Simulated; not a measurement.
# OsO2K2Cl4, PBE: a self-consistent calculation at fixed positions

Program: an electronic-structure code (development build), plane waves with its own PAW datasets. The cell is strained, with displaced atoms. It was generated, and needn't be a real material.

## Input

Lengths are in Å, energies in eV and positions fractional. Keys for the starting density, mixing and convergence are left out.

```yaml
crystal:
  lattice:
    - [-3.555397, 3.597728, 4.491435]
    - [3.618845, -3.573371, 4.522663]
    - [3.553801, 3.571776, -4.471978]
  atoms:
    - { symbol: Os, position: [0.001174, 0.00245, 0.003658] }
    - { symbol: O, position: [0.216041, 0.21377, 0.998333] }
    - { symbol: O, position: [0.786918, 0.788547, 0.993756] }
    - { symbol: K, position: [0.757313, 0.25244, 0.50234] }
    - { symbol: K, position: [0.24767, 0.740217, 0.495088] }
    - { symbol: Cl, position: [0.225072, 0.230489, 0.45643] }
    - { symbol: Cl, position: [0.228657, 0.774946, 0.003559] }
    - { symbol: Cl, position: [0.775555, 0.766936, 0.536432] }
    - { symbol: Cl, position: [0.772585, 0.230146, 0.999683] }
kpoints:
  mp_grid: { grid: [3, 3, 4], shift: [0.5, 0.5, 0.0] }
magnetization:
  spin_polarized: false
scf:
  occupations: { method: fermi_dirac }
  lower_state_search: "off"
hamiltonian:
  pseudopotentials: { kind: paw }
  xc: pbe
basis:
  ecutwfc: 420
```

## Result

- Free energy: -19918.6211 eV per cell, -2213.1801 eV per atom (its zero depends on the PAW datasets)
- Energy extrapolated to zero smearing: -19918.6079 eV per cell
- Valence electrons: 74
- k-points at the start of the run: 19
- Spin: not polarised

Electrons near each atom are the smooth valence density's integral over a sphere (radii in Å: Os 1.40, O 0.95, K 1.40, Cl 1.28). The spheres may overlap, only waves up to 11 Å⁻¹ are summed, and the values aren't ionic charges.

| Atom | Electrons |
|---|---|
| Os 1 | 15.20 |
| O 2 | 5.46 |
| O 3 | 5.50 |
| K 4 | 7.79 |
| K 5 | 7.79 |
| Cl 6 | 6.29 |
| Cl 7 | 6.29 |
| Cl 8 | 6.26 |
| Cl 9 | 6.29 |

Long-wave Fourier components of the smooth valence density, as its integral over the cell times exp(-iG·r), in electrons:

| h k l | d, Å | Re | Im |
|---|---|---|---|
| 0 1 0 | 5.651 | 18.1 | -0.25 |
| 1 0 0 | 5.626 | 19.4 | -0.14 |
| 0 1 -1 | 5.596 | 19.1 | -0.06 |
| 1 0 -1 | 5.574 | 18.3 | 0.06 |
| 1 -1 0 | 5.072 | 10.0 | 0.38 |
| 0 0 1 | 5.069 | 9.93 | -0.48 |
| 1 1 -1 | 4.507 | 10.1 | 0.13 |
| 1 -1 -1 | 3.586 | 14.8 | -0.40 |
| 1 -1 1 | 3.585 | 14.9 | -0.41 |
| 1 1 0 | 3.391 | 12.7 | -0.22 |
| 0 2 -1 | 3.379 | 12.8 | 0.79 |
| 2 0 -1 | 3.359 | 12.7 | -0.21 |
| 1 1 -2 | 3.345 | 12.6 | 1.00 |
| 0 1 1 | 3.035 | 9.95 | -0.41 |

This state isn't known to be the ground state.
